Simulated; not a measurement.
# NS2Br6AsCl, r2SCAN with spin-orbit coupling: a self-consistent calculation at fixed positions

Program: an electronic-structure code (development build), plane waves with its own PAW datasets. The cell is a crystal's, with a point defect. It was generated, and needn't be a real material.

## Input

Lengths are in Å, energies in eV and positions fractional. Keys for the starting density, mixing and convergence are left out.

```yaml
crystal:
  lattice:
    - [-0.036056, -0.052153, 7.311618]
    - [4.57551, -4.043411, 3.661515]
    - [4.759268, 4.215613, -3.708939]
  atoms:
    - { symbol: "N", position: [0.01051, 0.493679, 0.498755] }
    - { symbol: S, position: [0.198572, 0.314056, 0.687314] }
    - { symbol: S, position: [0.784859, 0.683358, 0.30208] }
    - { symbol: Br, position: [0.279862, 0.70439, 0.277982] }
    - { symbol: Br, position: [0.707202, 0.295869, 0.712421] }
    - { symbol: As, position: [0.989973, 0.005532, 0.987891] }
    - { symbol: Br, position: [0.23472, 0.199471, 0.172821] }
    - { symbol: Br, position: [0.233245, 0.828206, 0.800052] }
    - { symbol: Br, position: [0.754713, 0.177882, 0.168056] }
    - { symbol: Br, position: [0.788263, 0.818003, 0.846295] }
    - { symbol: Cl, position: [0.378005, 0.983118, 0.501256] }
kpoints:
  mp_grid: { grid: [4, 3, 3], shift: [0.5, 0.5, 0.5] }
magnetization:
  noncollinear: true
  spin_orbit: true
scf:
  occupations: { method: fermi_dirac }
hamiltonian:
  pseudopotentials: { kind: paw_fr }
  xc: r2scan
total_charge: 2
basis:
  ecutwfc: 500
```

## Result

- Free energy: -24881.1657 eV per cell, -2261.9242 eV per atom (its zero depends on the PAW datasets)
- Energy extrapolated to zero smearing: -24881.0433 eV per cell
- Valence electrons: 79
- k-points at the start of the run: 18
- Spin: spinor wavefunctions, with every site's spin moment under 0.01 μB

Electrons near each atom are the smooth valence density's integral over a sphere (radii in Å: N 1.02, S 1.32, Br 1.40, As 1.40, Cl 1.28). The spheres may overlap, only waves up to 11 Å⁻¹ are summed, and the values aren't ionic charges.

| Atom | Electrons |
|---|---|
| N 1 | 5.20 |
| S 2 | 5.71 |
| S 3 | 5.42 |
| Br 4 | 5.93 |
| Br 5 | 6.01 |
| As 6 | 14.31 |
| Br 7 | 5.90 |
| Br 8 | 5.91 |
| Br 9 | 5.97 |
| Br 10 | 6.07 |
| Cl 11 | 6.04 |

Long-wave Fourier components of the smooth valence density, as its integral over the cell times exp(-iG·r), in electrons:

| h k l | d, Å | Re | Im |
|---|---|---|---|
| 0 0 1 | 6.274 | 7.58 | 0.97 |
| 0 1 0 | 6.052 | 16.6 | -0.42 |
| 1 0 -1 | 5.782 | 14.6 | 4.54 |
| 1 1 0 | 5.728 | 7.63 | -2.59 |
| 1 1 -1 | 5.496 | 22.3 | 3.41 |
| 1 0 0 | 5.420 | 15.7 | -3.16 |
| 0 1 1 | 4.665 | 16.9 | 0.97 |
| 0 1 -1 | 4.101 | 14.8 | -2.23 |
| 2 1 -1 | 3.655 | 13.6 | -2.16 |
| 1 0 -2 | 3.613 | 13.0 | -2.99 |
| 1 1 1 | 3.566 | 16.5 | 6.13 |
| 1 -1 -1 | 3.506 | 16.2 | 2.84 |
| 1 2 0 | 3.502 | 12.8 | -2.25 |
| 1 1 -2 | 3.399 | 1.76 | -3.03 |

A later search on this cell and these settings reached a lower state, so the state above isn't the ground state.
